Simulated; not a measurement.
# TaSb2Ag6, PBEsol: a self-consistent calculation at fixed positions

Program: an electronic-structure code (development build), plane waves with its own PAW datasets. The cell is a known structure type with other elements put in, then strained and with its atoms displaced. It was generated, and needn't be a real material.

## Input

Lengths are in Å, energies in eV and positions fractional. Keys for the starting density, mixing and convergence are left out.

```yaml
crystal:
  lattice:
    - [6.087979, 0.082914, 0.084435]
    - [-2.972178, 5.42829, 0.028619]
    - [0.075617, 0.073253, 5.496917]
  atoms:
    - { symbol: Ta, position: [0.002506, 0.990545, 0.00892] }
    - { symbol: Sb, position: [0.316872, 0.648526, 0.502165] }
    - { symbol: Sb, position: [0.646165, 0.345794, 0.506063] }
    - { symbol: Ag, position: [0.357985, 0.000537, 0.288127] }
    - { symbol: Ag, position: [0.000343, 0.353493, 0.282275] }
    - { symbol: Ag, position: [0.656641, 0.636362, 0.263367] }
    - { symbol: Ag, position: [0.032889, 0.663196, 0.736295] }
    - { symbol: Ag, position: [0.651621, 0.992691, 0.722676] }
    - { symbol: Ag, position: [0.360576, 0.36997, 0.738595] }
kpoints:
  mp_grid: { grid: [4, 4, 4], shift: [0.5, 0.5, 0.5] }
magnetization:
  spin_polarized: false
scf:
  occupations: { method: fermi_dirac, width: 0.0374 }
  lower_state_search: "off"
hamiltonian:
  pseudopotentials: { kind: paw }
  xc: pbesol
basis:
  ecutwfc: 420
```

## Result

- Free energy: -67739.6461 eV per cell, -7526.6273 eV per atom (its zero depends on the PAW datasets)
- Energy extrapolated to zero smearing: -67739.6384 eV per cell
- Valence electrons: 157
- k-points at the start of the run: 32
- Spin: not polarised

Electrons near each atom are the smooth valence density's integral over a sphere (radii in Å: Ta 1.40, Sb 1.40, Ag 1.40). The spheres may overlap, only waves up to 11 Å⁻¹ are summed, and the values aren't ionic charges.

| Atom | Electrons |
|---|---|
| Ta 1 | 11.14 |
| Sb 2 | 14.33 |
| Sb 3 | 14.20 |
| Ag 4 | 18.44 |
| Ag 5 | 18.43 |
| Ag 6 | 18.60 |
| Ag 7 | 18.56 |
| Ag 8 | 18.28 |
| Ag 9 | 18.70 |

Long-wave Fourier components of the smooth valence density, as its integral over the cell times exp(-iG·r), in electrons:

| h k l | d, Å | Re | Im |
|---|---|---|---|
| 0 0 1 | 5.494 | -28.7 | 0.59 |
| 0 1 0 | 5.467 | -11.9 | 2.48 |
| 1 0 0 | 5.377 | -9.32 | -3.37 |
| 1 -1 0 | 5.259 | -7.38 | -0.76 |
| 0 1 1 | 3.926 | 16.1 | 1.85 |
| 1 0 1 | 3.915 | 23.3 | 0.30 |
| 0 1 -1 | 3.826 | 21.1 | 1.59 |
| 1 -1 1 | 3.820 | 16.8 | -1.31 |
| 1 -1 -1 | 3.778 | 23.9 | 0.27 |
| 1 0 -1 | 3.774 | 16.3 | 3.37 |
| 1 1 0 | 3.163 | -8.44 | 5.26 |
| 1 -2 0 | 3.091 | -15.9 | 1.86 |
| 2 -1 0 | 3.042 | -14.7 | 7.88 |
| 1 1 1 | 2.786 | -67.1 | 4.73 |

This state isn't known to be the ground state.
